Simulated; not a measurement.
# Rb2Cu2Np2S6, PBE: a self-consistent calculation at fixed positions

Program: an electronic-structure code (development build), plane waves with its own PAW datasets. The cell matches entry 4303823 of the Crystallography Open Database, at 1.038 times its volume per atom.

## Input

Lengths are in Å, energies in eV and positions fractional. Keys for the starting density, mixing and convergence are left out.

```yaml
crystal:
  lattice:
    - [4.011874, 0.0, 0.0]
    - [2.005937, -7.276223, 0.0]
    - [0.0, 0.0, -10.351426]
  atoms:
    - { symbol: Rb, position: [0.7418, 0.5164, 0.75] }
    - { symbol: Rb, position: [0.2582, 0.4836, 0.25] }
    - { symbol: Cu, position: [0.46517, 0.06966, 0.75] }
    - { symbol: Cu, position: [0.53483, 0.93034, 0.25] }
    - { symbol: Np, position: [0.0, 0.0, 0.0] }
    - { symbol: Np, position: [0.0, 0.0, 0.5] }
    - { symbol: S, position: [0.05873, 0.88254, 0.75] }
    - { symbol: S, position: [0.94127, 0.11746, 0.25] }
    - { symbol: S, position: [0.37895, 0.2421, 0.94161] }
    - { symbol: S, position: [0.62105, 0.7579, 0.44161] }
    - { symbol: S, position: [0.62105, 0.7579, 0.05839] }
    - { symbol: S, position: [0.37895, 0.2421, 0.55839] }
kpoints:
  mp_grid: { grid: [5, 3, 2], shift: [0.0, 0.5, 0.0] }
magnetization:
  spin_polarized: false
scf:
  occupations: { method: fermi_dirac }
  lower_state_search: "off"
hamiltonian:
  pseudopotentials: { kind: paw }
  xc: pbe
basis:
  ecutwfc: 420
```

## Result

- Free energy: -54339.2112 eV per cell, -4528.2676 eV per atom (its zero depends on the PAW datasets)
- Energy extrapolated to zero smearing: -54338.7015 eV per cell
- Valence electrons: 122
- k-points at the start of the run: 16
- Spin: not polarised

Electrons near each atom are the smooth valence density's integral over a sphere (radii in Å: Rb 1.40, Cu 1.40, Np 1.40, S 1.32). The spheres may overlap, only waves up to 11 Å⁻¹ are summed, and the values aren't ionic charges.

| Atom | Electrons |
|---|---|
| Rb 1 | 7.47 |
| Rb 2 | 7.47 |
| Cu 3 | 18.62 |
| Cu 4 | 18.62 |
| Np 5 | 12.05 |
| Np 6 | 12.05 |
| S 7 | 5.43 |
| S 8 | 5.43 |
| S 9 | 5.37 |
| S 10 | 5.37 |
| S 11 | 5.37 |
| S 12 | 5.37 |

Long-wave Fourier components of the smooth valence density, as the integral over the cell of the density times exp(-iG·r), in electrons:

| h k l | d, Å | Re | Im |
|---|---|---|---|
| 0 1 0 | 7.276 | 51.7 | 0.00 |
| 0 1 1 | 5.953 | 13.9 | 0.00 |
| 0 1 -1 | 5.953 | -13.9 | 0.00 |
| 0 0 2 | 5.176 | -21.1 | 0.00 |
| 0 1 2 | 4.218 | -4.61 | 0.00 |
| 0 1 -2 | 4.218 | -4.61 | 0.00 |
| 1 0 0 | 3.868 | -18.3 | 0.00 |
| 1 1 0 | 3.868 | -18.3 | 0.00 |
| 0 2 0 | 3.638 | 33.4 | 0.00 |
| 1 0 1 | 3.623 | 2.47 | 0.00 |
| 1 0 -1 | 3.623 | -2.47 | 0.00 |
| 1 1 1 | 3.623 | -2.47 | 0.00 |
| 1 1 -1 | 3.623 | 2.47 | 0.00 |
| 0 2 1 | 3.432 | 19.5 | 0.00 |

This state isn't known to be the ground state.
